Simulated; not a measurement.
# K6Te3C6, a composed functional: a self-consistent calculation at fixed positions

Program: an electronic-structure code (development build), plane waves with its own PAW datasets. The cell is a slab in vacuum. It was generated, and needn't be a real material.

## Input

Lengths are in Å, energies in eV and positions fractional. Keys for the starting density, mixing and convergence are left out.

```yaml
crystal:
  lattice:
    - [7.515063, 0.0, 0.0]
    - [3.663161, 6.598278, 0.0]
    - [0.0, 0.0, 32.02322189]
  atoms:
    - { symbol: K, position: [0.346197, 0.339887, 0.37884577] }
    - { symbol: K, position: [0.374623, 0.363105, 0.54766473] }
    - { symbol: K, position: [0.40182, 0.363831, 0.71909652] }
    - { symbol: K, position: [0.67368, 0.666985, 0.28462693] }
    - { symbol: K, position: [0.692512, 0.692384, 0.45465946] }
    - { symbol: K, position: [0.710156, 0.692103, 0.6227471] }
    - { symbol: Te, position: [0.996665, 0.022741, 0.33090472] }
    - { symbol: Te, position: [0.029274, 0.025141, 0.50143711] }
    - { symbol: Te, position: [0.058559, 0.034598, 0.67200118] }
    - { symbol: C, position: [0.018476, 0.007081, 0.39684523] }
    - { symbol: C, position: [0.040747, 0.027248, 0.56641222] }
    - { symbol: C, position: [0.062421, 0.051573, 0.73456762] }
    - { symbol: C, position: [0.99552, 0.003634, 0.26543238] }
    - { symbol: C, position: [0.030823, 0.00789, 0.43638983] }
    - { symbol: C, position: [0.052836, 0.03067, 0.60461652] }
kpoints:
  mp_grid: { grid: [3, 3, 1], shift: [0.0, 0.0, 0.0] }
magnetization:
  spin_polarized: false
scf:
  occupations: { method: fermi_dirac, width: 0.0461 }
  lower_state_search: "off"
hamiltonian:
  pseudopotentials: { kind: paw }
  xc: { exchange: b88, correlation: vwn5 }
efield:
  axis: 3
  dipole_correction: true
basis:
  ecutwfc: 420
```

## Result

- Free energy: -32087.2240 eV per cell, -2139.1483 eV per atom (its zero depends on the PAW datasets)
- Energy extrapolated to zero smearing: -32087.1443 eV per cell
- Valence electrons: 126
- k-points at the start of the run: 5
- Spin: not polarised

Electrons near each atom are the smooth valence density's integral over a sphere (radii in Å: K 1.40, Te 1.40, C 1.06). The spheres may overlap, only waves up to 11 Å⁻¹ are summed, and the values aren't ionic charges.

| Atom | Electrons |
|---|---|
| K 1 | 7.77 |
| K 2 | 7.77 |
| K 3 | 7.76 |
| K 4 | 7.76 |
| K 5 | 7.77 |
| K 6 | 7.77 |
| Te 7 | 14.21 |
| Te 8 | 14.29 |
| Te 9 | 14.26 |
| C 10 | 4.24 |
| C 11 | 4.36 |
| C 12 | 3.35 |
| C 13 | 3.27 |
| C 14 | 4.24 |
| C 15 | 4.34 |

Long-wave Fourier components of the smooth valence density, as its integral over the cell times exp(-iG·r), in electrons:

| h k l | d, Å | Re | Im |
|---|---|---|---|
| 0 0 1 | 32.023 | -79.1 | 0.61 |
| 0 0 2 | 16.012 | -2.30 | 0.05 |
| 0 0 3 | 10.674 | 27.6 | -0.64 |
| 0 0 4 | 8.006 | 3.85 | -0.34 |
| 0 1 0 | 6.598 | 41.1 | -7.44 |
| 1 0 0 | 6.570 | 39.4 | -6.92 |
| 1 1 0 | 6.490 | 41.0 | -15.4 |
| 0 1 1 | 6.463 | -17.8 | 3.10 |
| 0 1 -1 | 6.463 | -35.4 | 5.19 |
| 1 0 1 | 6.436 | -14.1 | 2.03 |
| 1 0 -1 | 6.436 | -37.6 | 7.41 |
| 0 0 5 | 6.405 | -26.6 | 1.62 |
| 1 1 1 | 6.361 | -25.0 | 10.1 |
| 1 1 -1 | 6.361 | -24.6 | 8.38 |

This state isn't known to be the ground state.
